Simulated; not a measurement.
# Zn2I4Pd3Sc, r2SCAN: a self-consistent calculation at fixed positions

Program: an electronic-structure code (development build), plane waves with its own PAW datasets. The cell is a stack of two films. It was generated, and needn't be a real material.

## Input

Lengths are in Å, energies in eV and positions fractional. Keys for the starting density, mixing and convergence are left out.

```yaml
crystal:
  lattice:
    - [4.115077, 0.007844, -0.000297]
    - [1.038365, -3.842016, -0.00065]
    - [-0.001231, 0.002557, 17.157321]
  atoms:
    - { symbol: Zn, position: [0.931197, 0.905984, 0.185982] }
    - { symbol: Zn, position: [0.565257, 0.561625, 0.550635] }
    - { symbol: I, position: [0.271266, 0.267032, 0.105779] }
    - { symbol: I, position: [0.876699, 0.966599, 0.466763] }
    - { symbol: I, position: [0.581276, 0.5389, 0.267804] }
    - { symbol: I, position: [0.231673, 0.228768, 0.651586] }
    - { symbol: Pd, position: [0.617862, 0.223935, 0.933399] }
    - { symbol: Pd, position: [0.132367, 0.227755, 0.804747] }
    - { symbol: Pd, position: [0.122304, 0.767643, 0.919762] }
    - { symbol: Sc, position: [0.664017, 0.741258, 0.808756] }
kpoints:
  mp_grid: { grid: [5, 5, 1], shift: [0.0, 0.0, 0.0] }
magnetization:
  spin_polarized: false
scf:
  occupations: { method: fermi_dirac }
  lower_state_search: "off"
hamiltonian:
  pseudopotentials: { kind: paw }
  xc: r2scan
basis:
  ecutwfc: 500
```

## Result

- Free energy: -59863.3382 eV per cell, -5986.3338 eV per atom (its zero depends on the PAW datasets)
- Energy extrapolated to zero smearing: -59863.2902 eV per cell
- Valence electrons: 157
- k-points at the start of the run: 13
- Spin: not polarised

Electrons near each atom are the smooth valence density's integral over a sphere (radii in Å: Zn 1.40, I 1.40, Pd 1.40, Sc 1.40). The spheres may overlap, only waves up to 11 Å⁻¹ are summed, and the values aren't ionic charges.

| Atom | Electrons |
|---|---|
| Zn 1 | 11.00 |
| Zn 2 | 10.97 |
| I 3 | 15.13 |
| I 4 | 15.09 |
| I 5 | 15.13 |
| I 6 | 15.12 |
| Pd 7 | 17.30 |
| Pd 8 | 17.45 |
| Pd 9 | 17.38 |
| Sc 10 | 9.58 |

Long-wave Fourier components of the smooth valence density, as its integral over the cell times exp(-iG·r), in electrons:

| h k l | d, Å | Re | Im |
|---|---|---|---|
| 0 0 1 | 17.157 | 20.3 | 18.6 |
| 0 0 2 | 8.579 | -1.17 | 9.50 |
| 0 0 3 | 5.719 | -31.0 | 27.3 |
| 0 0 4 | 4.289 | -3.22 | 11.5 |
| 1 0 0 | 3.975 | 2.97 | -6.05 |
| 1 0 -1 | 3.872 | -13.7 | -20.7 |
| 1 0 1 | 3.872 | 20.3 | -8.33 |
| 0 1 0 | 3.844 | 4.78 | -15.8 |
| 0 1 -1 | 3.751 | -11.2 | -13.3 |
| 0 1 1 | 3.751 | 17.1 | -4.43 |
| 1 0 -2 | 3.606 | 17.1 | 3.03 |
| 1 0 2 | 3.606 | -20.1 | 11.6 |
| 0 1 -2 | 3.508 | 25.0 | -2.24 |
| 0 1 2 | 3.507 | -6.24 | 7.89 |

This state isn't known to be the ground state.
